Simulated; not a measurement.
# Li2Co2F8, a composed functional: a self-consistent calculation at fixed positions

Program: an electronic-structure code (development build), plane waves with its own PAW datasets. The cell is strained, with displaced atoms. It was generated, and needn't be a real material.

## Input

Lengths are in Å, energies in eV and positions fractional. Keys for the starting density, mixing and convergence are left out.

```yaml
crystal:
  lattice:
    - [5.472574, 0.108155, -0.078402]
    - [0.09255, 4.545671, -0.065614]
    - [-2.364559, -0.116589, 5.215513]
  atoms:
    - { symbol: Li, position: [0.50465, 0.497143, 0.002306] }
    - { symbol: Li, position: [0.499942, 0.002868, 0.499195] }
    - { symbol: Co, position: [0.007329, 0.001931, 0.00477] }
    - { symbol: Co, position: [0.994264, 0.49254, 0.498732] }
    - { symbol: F, position: [0.857311, 0.783719, 0.672338] }
    - { symbol: F, position: [0.136699, 0.299463, 0.834855] }
    - { symbol: F, position: [0.147103, 0.195606, 0.331428] }
    - { symbol: F, position: [0.850105, 0.712285, 0.16242] }
    - { symbol: F, position: [0.323934, 0.683618, 0.631284] }
    - { symbol: F, position: [0.666494, 0.183494, 0.884572] }
    - { symbol: F, position: [0.675772, 0.308043, 0.374863] }
    - { symbol: F, position: [0.326164, 0.819908, 0.127814] }
kpoints:
  mp_grid: { grid: [4, 4, 4], shift: [0.0, 0.0, 0.0] }
magnetization:
  spin_polarized: false
scf:
  occupations: { method: fermi_dirac }
  lower_state_search: "off"
hamiltonian:
  pseudopotentials: { kind: paw }
  xc:
    exchange: { pbe: { weight: 1.0, kappa: 1.065, mu: 0.2623 } }
    correlation: lda
basis:
  ecutwfc: 420
```

## Result

- Free energy: -17353.6869 eV per cell, -1446.1406 eV per atom (its zero depends on the PAW datasets)
- Energy extrapolated to zero smearing: -17353.6263 eV per cell
- Valence electrons: 96
- k-points at the start of the run: 36
- Spin: not polarised

Electrons near each atom are the smooth valence density's integral over a sphere (radii in Å: Li 1.40, Co 1.39, F 0.96). The spheres may overlap, only waves up to 11 Å⁻¹ are summed, and the values aren't ionic charges.

| Atom | Electrons |
|---|---|
| Li 1 | 3.42 |
| Li 2 | 3.27 |
| Co 3 | 17.38 |
| Co 4 | 17.20 |
| F 5 | 6.72 |
| F 6 | 6.70 |
| F 7 | 6.73 |
| F 8 | 6.69 |
| F 9 | 6.72 |
| F 10 | 6.74 |
| F 11 | 6.75 |
| F 12 | 6.77 |

Long-wave Fourier components of the smooth valence density, as its integral over the cell times exp(-iG·r), in electrons:

| h k l | d, Å | Re | Im |
|---|---|---|---|
| 0 0 1 | 5.180 | 0.86 | -0.64 |
| 1 0 0 | 4.951 | 28.5 | 0.01 |
| 1 0 -1 | 4.719 | -0.36 | -0.62 |
| 0 1 0 | 4.542 | 0.47 | -0.75 |
| 0 1 -1 | 3.462 | 26.4 | 2.26 |
| 1 1 0 | 3.389 | 1.20 | -1.81 |
| 0 1 1 | 3.369 | 24.8 | -1.23 |
| 1 1 -1 | 3.355 | 34.5 | 1.49 |
| 1 -1 0 | 3.306 | -1.89 | -0.94 |
| 1 -1 -1 | 3.196 | 34.2 | 0.34 |
| 1 0 1 | 2.998 | 0.02 | -0.59 |
| 1 0 -2 | 2.845 | 18.2 | 1.39 |
| 2 0 -1 | 2.730 | 0.45 | -3.11 |
| 0 0 2 | 2.590 | 16.3 | -0.49 |

This state isn't known to be the ground state.
